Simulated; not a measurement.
# Cd4Br8, PBE: a self-consistent calculation at fixed positions

Program: an electronic-structure code (development build), plane waves with its own PAW datasets. The cell is a slab in vacuum. It was generated, and needn't be a real material.

## Input

Lengths are in Å, energies in eV and positions fractional. Keys for the starting density, mixing and convergence are left out.

```yaml
crystal:
  lattice:
    - [9.104351, 0.0, 0.0]
    - [0.016806, -4.614301, 0.0]
    - [0.0, 0.0, 25.51493688]
  atoms:
    - { symbol: Cd, position: [0.097742, 0.250929, 0.55798644] }
    - { symbol: Cd, position: [0.895639, 0.725398, 0.38740965] }
    - { symbol: Cd, position: [0.584734, 0.747013, 0.54242702] }
    - { symbol: Cd, position: [0.408479, 0.235021, 0.40652488] }
    - { symbol: Br, position: [0.074252, 0.207439, 0.43467045] }
    - { symbol: Br, position: [0.938669, 0.795902, 0.51473541] }
    - { symbol: Br, position: [0.571536, 0.755801, 0.36745273] }
    - { symbol: Br, position: [0.439126, 0.279375, 0.58402554] }
    - { symbol: Br, position: [0.797475, 0.253292, 0.61734023] }
    - { symbol: Br, position: [0.163106, 0.76568, 0.63254727] }
    - { symbol: Br, position: [0.330004, 0.746855, 0.47363394] }
    - { symbol: Br, position: [0.668565, 0.202068, 0.46354649] }
kpoints:
  mp_grid: { grid: [2, 4, 1], shift: [0.0, 0.0, 0.0] }
magnetization:
  spin_polarized: false
scf:
  occupations: { method: fermi_dirac }
hamiltonian:
  pseudopotentials: { kind: paw }
  xc: pbe
basis:
  ecutwfc: 420
```

## Result

- Free energy: -55287.7151 eV per cell, -4607.3096 eV per atom (its zero depends on the PAW datasets)
- Energy extrapolated to zero smearing: -55287.5985 eV per cell
- Valence electrons: 136
- k-points at the start of the run: 6
- Spin: not polarised

Electrons near each atom are the smooth valence density's integral over a sphere (radii in Å: Cd 1.40, Br 1.40). The spheres may overlap, only waves up to 11 Å⁻¹ are summed, and the values aren't ionic charges.

| Atom | Electrons |
|---|---|
| Cd 1 | 18.38 |
| Cd 2 | 18.42 |
| Cd 3 | 18.38 |
| Cd 4 | 18.45 |
| Br 5 | 5.96 |
| Br 6 | 6.02 |
| Br 7 | 6.00 |
| Br 8 | 5.97 |
| Br 9 | 5.90 |
| Br 10 | 5.92 |
| Br 11 | 6.03 |
| Br 12 | 6.04 |

Long-wave Fourier components of the smooth valence density, as its integral over the cell times exp(-iG·r), in electrons:

| h k l | d, Å | Re | Im |
|---|---|---|---|
| 0 0 1 | 25.515 | -116 | -8.12 |
| 0 0 2 | 12.758 | 67.7 | 10.5 |
| 1 0 0 | 9.104 | -2.81 | 0.59 |
| 1 0 1 | 8.575 | 8.65 | 5.14 |
| 1 0 -1 | 8.575 | -1.89 | -4.47 |
| 0 0 3 | 8.505 | -12.9 | -4.24 |
| 1 0 2 | 7.411 | -11.0 | -8.91 |
| 1 0 -2 | 7.411 | 1.68 | 4.50 |
| 0 0 4 | 6.379 | -25.9 | -9.24 |
| 1 0 3 | 6.215 | 7.86 | 8.22 |
| 1 0 -3 | 6.215 | 3.26 | -2.28 |
| 1 0 4 | 5.224 | -0.84 | -3.38 |
| 1 0 -4 | 5.224 | -8.96 | 1.55 |
| 0 0 5 | 5.103 | 39.0 | 24.9 |

This state isn't known to be the ground state.
